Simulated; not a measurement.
# Pd4Pr4, a composed functional: a self-consistent calculation at fixed positions

Program: an electronic-structure code (development build), plane waves with its own PAW datasets. The cell is a slab in vacuum. It was generated, and needn't be a real material.

## Input

Lengths are in Å, energies in eV and positions fractional. Keys for the starting density, mixing and convergence are left out.

```yaml
crystal:
  lattice:
    - [3.498282, 0.0, 0.0]
    - [0.069376, -3.475601, 0.0]
    - [0.0, 0.0, 21.698106]
  atoms:
    - { symbol: Pd, position: [0.013527, 0.010818, 0.040604], spin: 1.0 }
    - { symbol: Pd, position: [0.989183, 0.018068, 0.199433], spin: 1.0 }
    - { symbol: Pd, position: [0.99484, 0.873982, 0.369305], spin: 1.0 }
    - { symbol: Pd, position: [0.000968, 0.868481, 0.53074], spin: 1.0 }
    - { symbol: Pr, position: [0.463609, 0.559845, 0.12121], spin: 2.0 }
    - { symbol: Pr, position: [0.569089, 0.47663, 0.290945], spin: 2.0 }
    - { symbol: Pr, position: [0.549654, 0.383717, 0.448658], spin: 2.0 }
    - { symbol: Pr, position: [0.544728, 0.397733, 0.616442], spin: 2.0 }
kpoints:
  mp_grid: { grid: [5, 5, 1], shift: [0.0, 0.5, 0.0] }
magnetization:
  spin_polarized: true
scf:
  occupations: { method: fermi_dirac }
hamiltonian:
  pseudopotentials: { kind: paw }
  xc:
    exchange: { pbe: { weight: 1.0, kappa: 0.901, mu: 0.1631 } }
    correlation: lda
basis:
  ecutwfc: 420
```

## Result

- Free energy: -55703.3300 eV per cell, -6962.9163 eV per atom (its zero depends on the PAW datasets)
- Energy extrapolated to zero smearing: -55702.9439 eV per cell
- Valence electrons: 124
- k-points at the start of the run: 13
- Spin: collinear
- Total spin moment of the cell: about 10.0 μB

Electrons near each atom are the smooth valence density's integral over a sphere (radii in Å: Pd 1.40, Pr 1.40). The spheres may overlap, only waves up to 11 Å⁻¹ are summed, and the values aren't ionic charges. The spin moments are the program's own, from other spheres that don't overlap.

| Atom | Electrons | Spin moment, μB |
|---|---|---|
| Pd 1 | 17.17 | -0.04 |
| Pd 2 | 17.39 | -0.04 |
| Pd 3 | 17.50 | -0.03 |
| Pd 4 | 17.38 | 0.00 |
| Pr 5 | 10.58 | 2.04 |
| Pr 6 | 10.63 | 2.14 |
| Pr 7 | 10.63 | 2.17 |
| Pr 8 | 10.55 | 2.48 |

Long-wave Fourier components of the smooth valence density, as its integral over the cell times exp(-iG·r), in electrons:

| h k l | d, Å | Re | Im |
|---|---|---|---|
| 0 0 1 | 21.698 | -22.4 | -47.8 |
| 0 0 2 | 10.849 | 17.1 | -18.8 |
| 0 0 3 | 7.233 | -1.95 | -3.69 |
| 0 0 4 | 5.425 | -3.01 | -13.7 |
| 0 0 5 | 4.340 | 11.8 | 0.58 |
| 0 0 6 | 3.616 | 6.87 | -23.4 |
| 1 0 0 | 3.498 | 26.2 | 5.49 |
| 0 1 0 | 3.476 | 20.3 | 9.41 |
| 1 0 1 | 3.453 | 4.69 | -20.5 |
| 1 0 -1 | 3.453 | 0.65 | 8.08 |
| 0 1 1 | 3.432 | 12.9 | -19.2 |
| 0 1 -1 | 3.432 | 2.33 | 3.99 |
| 1 0 2 | 3.329 | 8.04 | -2.40 |
| 1 0 -2 | 3.329 | 13.4 | -2.32 |

This state isn't known to be the ground state. An open f shell has many self-consistent states, and a run often ends in a higher one.
